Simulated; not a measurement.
# Sn4Pd4Re4, a composed functional: a self-consistent calculation at fixed positions

Program: an electronic-structure code (development build), plane waves with its own PAW datasets. The cell is a known structure type with other elements put in, at an estimated volume. It was generated, and needn't be a real material.

## Input

Lengths are in Å, energies in eV and positions fractional. Keys for the starting density, mixing and convergence are left out.

```yaml
crystal:
  lattice:
    - [6.72971429, 0.0, 0.0]
    - [0.0, 4.27495552, 0.0]
    - [0.0, 0.0, 7.35221738]
  atoms:
    - { symbol: Sn, position: [0.301, 0.25, 0.41] }
    - { symbol: Sn, position: [0.199, 0.75, 0.91] }
    - { symbol: Sn, position: [0.801, 0.25, 0.09] }
    - { symbol: Sn, position: [0.699, 0.75, 0.59] }
    - { symbol: Pd, position: [0.199, 0.25, 0.09] }
    - { symbol: Pd, position: [0.301, 0.75, 0.59] }
    - { symbol: Pd, position: [0.699, 0.25, 0.41] }
    - { symbol: Pd, position: [0.801, 0.75, 0.91] }
    - { symbol: Re, position: [0.0, 0.25, 0.7] }
    - { symbol: Re, position: [0.5, 0.75, 0.2] }
    - { symbol: Re, position: [0.5, 0.25, 0.8] }
    - { symbol: Re, position: [0.0, 0.75, 0.3] }
kpoints:
  mp_grid: { grid: [3, 4, 3], shift: [0.0, 0.0, 0.5] }
magnetization:
  spin_polarized: false
scf:
  occupations: { method: fermi_dirac }
  lower_state_search: "off"
hamiltonian:
  pseudopotentials: { kind: paw }
  xc: { exchange: r2scan, correlation: pbe }
basis:
  ecutwfc: 500
```

## Result

- Free energy: -95601.2845 eV per cell, -7966.7737 eV per atom (its zero depends on the PAW datasets)
- Energy extrapolated to zero smearing: -95601.0887 eV per cell
- Valence electrons: 188
- k-points at the start of the run: 12
- Spin: not polarised

Electrons near each atom are the smooth valence density's integral over a sphere (radii in Å: Sn 1.40, Pd 1.40, Re 1.40). The spheres may overlap, only waves up to 11 Å⁻¹ are summed, and the values aren't ionic charges.

| Atom | Electrons |
|---|---|
| Sn 1 | 12.57 |
| Sn 2 | 12.57 |
| Sn 3 | 12.57 |
| Sn 4 | 12.57 |
| Pd 5 | 17.69 |
| Pd 6 | 17.69 |
| Pd 7 | 17.69 |
| Pd 8 | 17.69 |
| Re 9 | 13.28 |
| Re 10 | 13.28 |
| Re 11 | 13.28 |
| Re 12 | 13.28 |

Long-wave Fourier components of the smooth valence density, as its integral over the cell times exp(-iG·r), in electrons:

| h k l | d, Å | Re | Im |
|---|---|---|---|
| 1 0 1 | 4.964 | 13.3 | 0.00 |
| 1 0 -1 | 4.964 | 13.3 | 0.00 |
| 0 1 1 | 3.696 | -11.4 | 0.00 |
| 0 1 -1 | 3.696 | 11.4 | 0.00 |
| 0 0 2 | 3.676 | 6.88 | 0.00 |
| 2 0 0 | 3.365 | -32.5 | 0.00 |
| 1 1 1 | 3.239 | -11.8 | 0.00 |
| 1 1 -1 | 3.239 | -11.8 | 0.00 |
| 1 -1 1 | 3.239 | 11.8 | 0.00 |
| 1 -1 -1 | 3.239 | 11.8 | 0.00 |
| 1 0 2 | 3.226 | -12.7 | 0.00 |
| 1 0 -2 | 3.226 | 12.7 | 0.00 |
| 2 0 1 | 3.060 | -4.55 | 0.00 |
| 2 0 -1 | 3.060 | 4.55 | 0.00 |

This state isn't known to be the ground state.
